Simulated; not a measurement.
# Li4Cl4O8, r2SCAN: a self-consistent calculation at fixed positions

Program: an electronic-structure code (development build), plane waves with its own PAW datasets. The cell matches entry 2014617 of the Crystallography Open Database, at 1.028 times its volume per atom.

## Input

Lengths are in Å, energies in eV and positions fractional. Keys for the starting density, mixing and convergence are left out.

```yaml
crystal:
  lattice:
    - [4.765368, 0.0, 0.0]
    - [0.0, 4.765368, 0.0]
    - [0.0, 0.0, 10.391919]
  atoms:
    - { symbol: Li, position: [0.25, 0.75, 0.25] }
    - { symbol: Li, position: [0.75, 0.25, 0.75] }
    - { symbol: Li, position: [0.75, 0.25, 0.25] }
    - { symbol: Li, position: [0.25, 0.75, 0.75] }
    - { symbol: Cl, position: [0.75, 0.75, 0.0696] }
    - { symbol: Cl, position: [0.75, 0.75, 0.5696] }
    - { symbol: Cl, position: [0.25, 0.25, 0.4304] }
    - { symbol: Cl, position: [0.25, 0.25, 0.9304] }
    - { symbol: O, position: [0.5565, 0.5565, 0.1575] }
    - { symbol: O, position: [0.9435, 0.5565, 0.6575] }
    - { symbol: O, position: [0.9435, 0.9435, 0.1575] }
    - { symbol: O, position: [0.5565, 0.9435, 0.6575] }
    - { symbol: O, position: [0.0565, 0.4435, 0.3425] }
    - { symbol: O, position: [0.4435, 0.4435, 0.8425] }
    - { symbol: O, position: [0.4435, 0.0565, 0.3425] }
    - { symbol: O, position: [0.0565, 0.0565, 0.8425] }
kpoints:
  mp_grid: { grid: [4, 4, 2], shift: [0.5, 0.5, 0.0] }
magnetization:
  spin_polarized: false
scf:
  occupations: { method: fermi_dirac }
  lower_state_search: "off"
hamiltonian:
  pseudopotentials: { kind: paw }
  xc: r2scan
basis:
  ecutwfc: 500
```

## Result

- Free energy: -9695.1353 eV per cell, -605.9460 eV per atom (its zero depends on the PAW datasets)
- Energy extrapolated to zero smearing: -9695.1353 eV per cell
- Valence electrons: 88
- k-points at the start of the run: 6
- Spin: not polarised

Electrons near each atom are the smooth valence density's integral over a sphere (radii in Å: Li 1.40, Cl 1.28, O 0.95). The spheres may overlap, only waves up to 11 Å⁻¹ are summed, and the values aren't ionic charges.

| Atom | Electrons |
|---|---|
| Li 1 | 3.48 |
| Li 2 | 3.48 |
| Li 3 | 3.48 |
| Li 4 | 3.48 |
| Cl 5 | 7.22 |
| Cl 6 | 7.22 |
| Cl 7 | 7.22 |
| Cl 8 | 7.22 |
| O 9 | 5.78 |
| O 10 | 5.78 |
| O 11 | 5.78 |
| O 12 | 5.78 |
| O 13 | 5.78 |
| O 14 | 5.78 |
| O 15 | 5.78 |
| O 16 | 5.78 |

Long-wave Fourier components of the smooth valence density, as its integral over the cell times exp(-iG·r), in electrons:

| h k l | d, Å | Re | Im |
|---|---|---|---|
| 0 0 2 | 5.196 | -13.2 | 0.00 |
| 0 1 2 | 3.512 | 24.2 | 0.00 |
| 0 1 -2 | 3.512 | -24.2 | 0.00 |
| 1 0 2 | 3.512 | 24.2 | 0.00 |
| 1 0 -2 | 3.512 | -24.2 | 0.00 |
| 1 1 0 | 3.370 | -11.5 | 0.00 |
| 1 -1 0 | 3.370 | 11.5 | 0.00 |
| 1 1 1 | 3.205 | 17.6 | 0.00 |
| 1 1 -1 | 3.205 | 17.6 | 0.00 |
| 1 -1 1 | 3.205 | 17.6 | 0.00 |
| 1 -1 -1 | 3.205 | 17.6 | 0.00 |
| 1 1 2 | 2.827 | -13.5 | 0.00 |
| 1 1 -2 | 2.827 | -13.5 | 0.00 |
| 1 -1 2 | 2.827 | 13.5 | 0.00 |

This state isn't known to be the ground state.
